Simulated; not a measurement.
# Al6Er4Si3, r2SCAN: a self-consistent calculation at fixed positions

Program: an electronic-structure code (development build), plane waves with its own PAW datasets. The cell is a crystal's, with a point defect. It was generated, and needn't be a real material.

## Input

Lengths are in Å, energies in eV and positions fractional. Keys for the starting density, mixing and convergence are left out.

```yaml
crystal:
  lattice:
    - [-1.114783, 4.027333, 6.005788]
    - [5.137932, -2.04443, 0.116305]
    - [1.068361, 4.033855, -6.018591]
  atoms:
    - { symbol: Al, position: [0.222702, 0.615601, 0.087447] }
    - { symbol: Al, position: [0.707544, 0.59774, 0.590451] }
    - { symbol: Al, position: [0.265337, 0.381741, 0.401655] }
    - { symbol: Al, position: [0.781244, 0.397824, 0.914046] }
    - { symbol: Er, position: [0.46958, 0.242635, 0.140517] }
    - { symbol: Er, position: [0.967335, 0.238533, 0.648354] }
    - { symbol: Er, position: [0.033095, 0.768771, 0.348574] }
    - { symbol: Er, position: [0.537371, 0.759498, 0.854977] }
    - { symbol: Si, position: [0.364257, 0.196273, 0.725078] }
    - { symbol: Si, position: [0.871637, 0.185886, 0.226023] }
    - { symbol: Si, position: [0.144123, 0.818888, 0.780129] }
    - { symbol: Al, position: [0.002325, 0.006882, 0.997354] }
    - { symbol: Al, position: [0.500059, 0.987971, 0.501705] }
kpoints:
  mp_grid: { grid: [3, 4, 3], shift: [0.5, 0.5, 0.0] }
magnetization:
  spin_polarized: false
scf:
  occupations: { method: gaussian, width: 0.0809 }
  lower_state_search: standard
hamiltonian:
  pseudopotentials: { kind: paw }
  xc: r2scan
basis:
  ecutwfc: 500
```

## Result

- Free energy: -53550.0467 eV per cell, -4119.2344 eV per atom (its zero depends on the PAW datasets)
- Energy extrapolated to zero smearing: -53549.8954 eV per cell
- Valence electrons: 118
- k-points at the start of the run: 18
- Spin: not polarised

Electrons near each atom are the smooth valence density's integral over a sphere (radii in Å: Al 1.40, Er 1.40, Si 1.40). The spheres may overlap, only waves up to 11 Å⁻¹ are summed, and the values aren't ionic charges.

| Atom | Electrons |
|---|---|
| Al 1 | 2.12 |
| Al 2 | 2.09 |
| Al 3 | 2.24 |
| Al 4 | 2.22 |
| Er 5 | 20.10 |
| Er 6 | 20.12 |
| Er 7 | 20.11 |
| Er 8 | 20.13 |
| Si 9 | 3.63 |
| Si 10 | 3.50 |
| Si 11 | 3.60 |
| Al 12 | 2.24 |
| Al 13 | 2.08 |

Long-wave Fourier components of the smooth valence density, as its integral over the cell times exp(-iG·r), in electrons:

| h k l | d, Å | Re | Im |
|---|---|---|---|
| 0 0 1 | 6.524 | 2.08 | 3.15 |
| 1 0 0 | 6.180 | 2.07 | -1.81 |
| 1 0 -1 | 6.035 | -29.2 | 3.32 |
| 0 1 0 | 5.064 | 6.57 | -2.65 |
| 1 -1 0 | 5.002 | 0.79 | -2.16 |
| 0 1 -1 | 4.586 | 0.63 | 0.05 |
| 1 -1 -1 | 4.219 | 51.8 | -1.47 |
| 1 -1 1 | 3.760 | -41.2 | 0.17 |
| 1 0 1 | 3.730 | -44.8 | -1.32 |
| 1 0 -2 | 3.634 | -3.93 | 0.49 |
| 1 1 -1 | 3.610 | -56.5 | 3.76 |
| 0 1 1 | 3.594 | -1.37 | 0.29 |
| 2 0 -1 | 3.455 | -0.67 | 0.09 |
| 2 -1 -1 | 3.385 | -0.66 | 3.35 |

This state isn't known to be the ground state.
